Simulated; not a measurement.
# NiF5Pt, PBE with spin-orbit coupling: a self-consistent calculation at fixed positions

Program: an electronic-structure code (development build), plane waves with its own PAW datasets. The cell is a crystal's, with a point defect. It was generated, and needn't be a real material.

## Input

Lengths are in Å, energies in eV and positions fractional. Keys for the starting density, mixing and convergence are left out.

```yaml
crystal:
  lattice:
    - [4.999246, 0.036775, -0.022279]
    - [-2.467775, 4.301259, -0.00177]
    - [-2.509614, 1.407707, 4.593344]
  atoms:
    - { symbol: Ni, position: [0.508603, 0.513827, 0.514142], spin: 2, spin_axis: [-0.91425, -0.38263, 0.13318] }
    - { symbol: F, position: [0.879493, 0.395997, 0.713272] }
    - { symbol: F, position: [0.617268, 0.714801, 0.801981] }
    - { symbol: F, position: [0.765122, 0.874155, 0.268909] }
    - { symbol: F, position: [0.102545, 0.592593, 0.255603] }
    - { symbol: F, position: [0.381881, 0.259766, 0.233616] }
    - { symbol: Pt, position: [0.018237, 0.015815, 0.021252] }
kpoints:
  mp_grid: { grid: [4, 4, 4], shift: [0.0, 0.0, 0.0] }
magnetization:
  noncollinear: true
  spin_orbit: true
scf:
  occupations: { method: fermi_dirac }
hamiltonian:
  pseudopotentials: { kind: paw_fr }
  xc: pbe
basis:
  ecutwfc: 420
```

## Result

- Free energy: -22433.8276 eV per cell, -3204.8325 eV per atom (its zero depends on the PAW datasets)
- Energy extrapolated to zero smearing: -22433.8183 eV per cell
- Valence electrons: 71
- k-points at the start of the run: 64
- Spin: spinor wavefunctions
- Total spin moment of the cell: about (-0.9, -0.3, 0.7) μB

Electrons near each atom are the smooth valence density's integral over a sphere (radii in Å: Ni 1.38, F 0.96, Pt 1.40). The spheres may overlap, only waves up to 11 Å⁻¹ are summed, and the values aren't ionic charges. The spin moments are the program's own, under a smooth weight round each atom that overlaps its neighbours', so an atom can show some of a neighbour's spin and they needn't add up to the total.

| Atom | Electrons | Spin moment (x, y, z), μB |
|---|---|---|
| Ni 1 | 17.67 | -1.16, -0.17, 0.83 |
| F 2 | 6.70 | -0.06, -0.02, 0.06 |
| F 3 | 6.71 | -0.08, -0.01, 0.06 |
| F 4 | 6.74 | 0.03, -0.04, -0.01 |
| F 5 | 6.68 | -0.06, -0.01, 0.04 |
| F 6 | 6.80 | -0.03, -0.02, 0.02 |
| Pt 7 | 17.34 | 0.26, -0.06, -0.16 |

Long-wave Fourier components of the smooth valence density, as its integral over the cell times exp(-iG·r), in electrons:

| h k l | d, Å | Re | Im |
|---|---|---|---|
| 0 0 1 | 4.586 | -1.33 | -7.23 |
| 1 0 0 | 4.139 | -0.96 | 6.01 |
| 0 1 0 | 4.128 | -9.28 | 3.94 |
| 1 -1 -1 | 4.109 | 4.08 | 4.26 |
| 1 0 -1 | 3.697 | 33.3 | 0.96 |
| 0 1 1 | 3.648 | 26.0 | -8.57 |
| 1 -1 0 | 3.638 | 28.5 | 3.13 |
| 0 1 -1 | 2.699 | 23.0 | 5.62 |
| 1 -1 -2 | 2.692 | 24.1 | -1.51 |
| 1 0 1 | 2.685 | 11.1 | -5.51 |
| 1 1 0 | 2.511 | 9.96 | -0.58 |
| 2 -1 -1 | 2.499 | 9.90 | -2.30 |
| 1 -2 -1 | 2.479 | 7.57 | 10.3 |
| 1 0 -2 | 2.337 | -2.73 | -1.76 |

This state isn't known to be the ground state.
